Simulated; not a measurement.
# Cu2Cr4O8, PBE +U: a self-consistent calculation at fixed positions

Program: an electronic-structure code (development build), plane waves with its own PAW datasets. The cell matches entry 1543899 of the Crystallography Open Database, at 0.994 times its volume per atom.

## Input

Lengths are in Å, energies in eV and positions fractional. Keys for the starting density, mixing and convergence are left out.

```yaml
crystal:
  lattice:
    - [-3.00794319, 3.00794319, 3.88188173]
    - [3.00794319, -3.00794319, 3.88188173]
    - [3.00794319, 3.00794319, -3.88188173]
  atoms:
    - { symbol: Cu, position: [0.625, 0.375, 0.25] }
    - { symbol: Cu, position: [0.375, 0.625, 0.75] }
    - { symbol: Cr, position: [0.0, 0.0, 0.0] }
    - { symbol: Cr, position: [0.0, 0.5, 0.0] }
    - { symbol: Cr, position: [0.5, 0.0, 0.5] }
    - { symbol: Cr, position: [0.0, 0.0, 0.5] }
    - { symbol: O, position: [0.78867, 0.25374, 0.53493] }
    - { symbol: O, position: [0.25374, 0.21881, 0.46507] }
    - { symbol: O, position: [0.21881, 0.25374, 0.96507] }
    - { symbol: O, position: [0.25374, 0.78867, 0.03493] }
    - { symbol: O, position: [0.21133, 0.74626, 0.46507] }
    - { symbol: O, position: [0.74626, 0.21133, 0.96507] }
    - { symbol: O, position: [0.78119, 0.74626, 0.03493] }
    - { symbol: O, position: [0.74626, 0.78119, 0.53493] }
kpoints:
  mp_grid: { grid: [4, 4, 4], shift: [0.5, 0.5, 0.5] }
magnetization:
  spin_polarized: true
scf:
  occupations: { method: fermi_dirac }
hamiltonian:
  pseudopotentials: { kind: paw }
  xc: pbe
  hubbard:
    projectors: all-electron-ortho-atomic
    sites: [{ species: Cr, l: d, u_eff: 2.32 }]
basis:
  ecutwfc: 420
```

## Result

- Free energy: -31297.3016 eV per cell, -2235.5215 eV per atom (its zero depends on the PAW datasets)
- Energy extrapolated to zero smearing: -31297.2155 eV per cell
- Valence electrons: 142
- k-points at the start of the run: 32 (the crystal's symmetry wasn't imposed)
- Spin: collinear
- Total spin moment of the cell: about -10.0 μB

Electrons near each atom are the smooth valence density's integral over a sphere (radii in Å: Cu 1.40, Cr 1.40, O 0.95). The spheres may overlap, only waves up to 11 Å⁻¹ are summed, and the values aren't ionic charges. The spin moments are the program's own, from other spheres that don't overlap.

| Atom | Electrons | Spin moment, μB |
|---|---|---|
| Cu 1 | 18.97 | 0.48 |
| Cu 2 | 18.97 | 0.48 |
| Cr 3 | 14.17 | -2.38 |
| Cr 4 | 14.17 | -2.38 |
| Cr 5 | 14.17 | -2.38 |
| Cr 6 | 14.17 | -2.38 |
| O 7 | 5.76 | 0.08 |
| O 8 | 5.76 | 0.08 |
| O 9 | 5.76 | 0.08 |
| O 10 | 5.76 | 0.08 |
| O 11 | 5.76 | 0.08 |
| O 12 | 5.76 | 0.08 |
| O 13 | 5.76 | 0.08 |
| O 14 | 5.76 | 0.08 |

Long-wave Fourier components of the smooth valence density, as its integral over the cell times exp(-iG·r), in electrons:

| h k l | d, Å | Re | Im |
|---|---|---|---|
| 0 1 0 | 4.755 | 3.53 | 0.00 |
| 0 1 -1 | 4.755 | -3.53 | 0.00 |
| 1 0 0 | 4.755 | 3.53 | 0.00 |
| 1 0 -1 | 4.755 | 3.53 | 0.00 |
| 1 -1 1 | 3.008 | -30.7 | 0.00 |
| 1 -1 -1 | 3.008 | 30.7 | 0.00 |
| 0 2 -1 | 2.867 | -28.0 | 0.00 |
| 1 1 0 | 2.867 | 28.0 | 0.00 |
| 2 0 -1 | 2.867 | 28.0 | 0.00 |
| 1 1 -2 | 2.867 | -28.0 | 0.00 |
| 1 -2 0 | 2.542 | 31.6 | 0.00 |
| 2 -1 -1 | 2.542 | -31.6 | 0.00 |
| 1 -2 1 | 2.542 | 31.6 | 0.00 |
| 2 -1 0 | 2.542 | 31.6 | 0.00 |

This state isn't known to be the ground state.
